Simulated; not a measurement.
# Y2Rb2S4, PBE: a self-consistent calculation at fixed positions

Program: an electronic-structure code (development build), plane waves with its own PAW datasets. The cell is strained, with displaced atoms. It was generated, and needn't be a real material.

## Input

Lengths are in Å, energies in eV and positions fractional. Keys for the starting density, mixing and convergence are left out.

```yaml
crystal:
  lattice:
    - [5.854899, 3.369706, 0.032922]
    - [-1.953958, 3.373733, 0.012952]
    - [-1.93401, 1.16423, 7.486301]
  atoms:
    - { symbol: "Y", position: [0.248568, 0.247902, 0.508394] }
    - { symbol: "Y", position: [0.762907, 0.747372, 0.510968] }
    - { symbol: Rb, position: [0.995992, 0.976281, 0.006686] }
    - { symbol: Rb, position: [0.501706, 0.479628, 0.016033] }
    - { symbol: S, position: [0.122268, 0.630911, 0.684875] }
    - { symbol: S, position: [0.619431, 0.151913, 0.692624] }
    - { symbol: S, position: [0.380665, 0.835043, 0.300488] }
    - { symbol: S, position: [0.895795, 0.36691, 0.294824] }
kpoints:
  mp_grid: { grid: [3, 5, 3], shift: [0.0, 0.5, 0.5] }
magnetization:
  spin_polarized: false
scf:
  occupations: { method: cold, width: 0.0461 }
  lower_state_search: "off"
hamiltonian:
  pseudopotentials: { kind: paw }
  xc: pbe
basis:
  ecutwfc: 420
```

## Result

- Free energy: -17854.5359 eV per cell, -2231.8170 eV per atom (its zero depends on the PAW datasets)
- Energy extrapolated to zero smearing: -17854.5359 eV per cell
- Valence electrons: 64
- k-points at the start of the run: 23
- Spin: not polarised

Electrons near each atom are the smooth valence density's integral over a sphere (radii in Å: Y 1.40, Rb 1.40, S 1.32). The spheres may overlap, only waves up to 11 Å⁻¹ are summed, and the values aren't ionic charges.

| Atom | Electrons |
|---|---|
| Y 1 | 9.00 |
| Y 2 | 8.92 |
| Rb 3 | 7.52 |
| Rb 4 | 7.51 |
| S 5 | 5.54 |
| S 6 | 5.47 |
| S 7 | 5.43 |
| S 8 | 5.44 |

Long-wave Fourier components of the smooth valence density, as the integral over the cell of the density times exp(-iG·r), in electrons:

| h k l | d, Å | Re | Im |
|---|---|---|---|
| 0 0 1 | 7.485 | -10.8 | -0.34 |
| 1 0 0 | 6.689 | 1.05 | -0.22 |
| 1 0 -1 | 5.374 | -0.36 | 0.67 |
| 1 0 1 | 4.675 | -1.18 | 0.64 |
| 0 1 1 | 3.779 | 1.00 | 0.48 |
| 0 1 0 | 3.767 | -1.03 | 0.23 |
| 0 0 2 | 3.743 | 11.9 | -4.04 |
| 1 0 -2 | 3.479 | 0.27 | -0.22 |
| 2 0 0 | 3.345 | -0.70 | 0.86 |
| 1 -1 -1 | 3.343 | -0.12 | -0.92 |
| 1 1 0 | 3.330 | -1.34 | 1.68 |
| 1 1 1 | 3.239 | 8.73 | -0.72 |
| 1 -1 0 | 3.236 | 8.43 | -1.13 |
| 2 0 -1 | 3.226 | 8.66 | 1.84 |

This state isn't known to be the ground state.
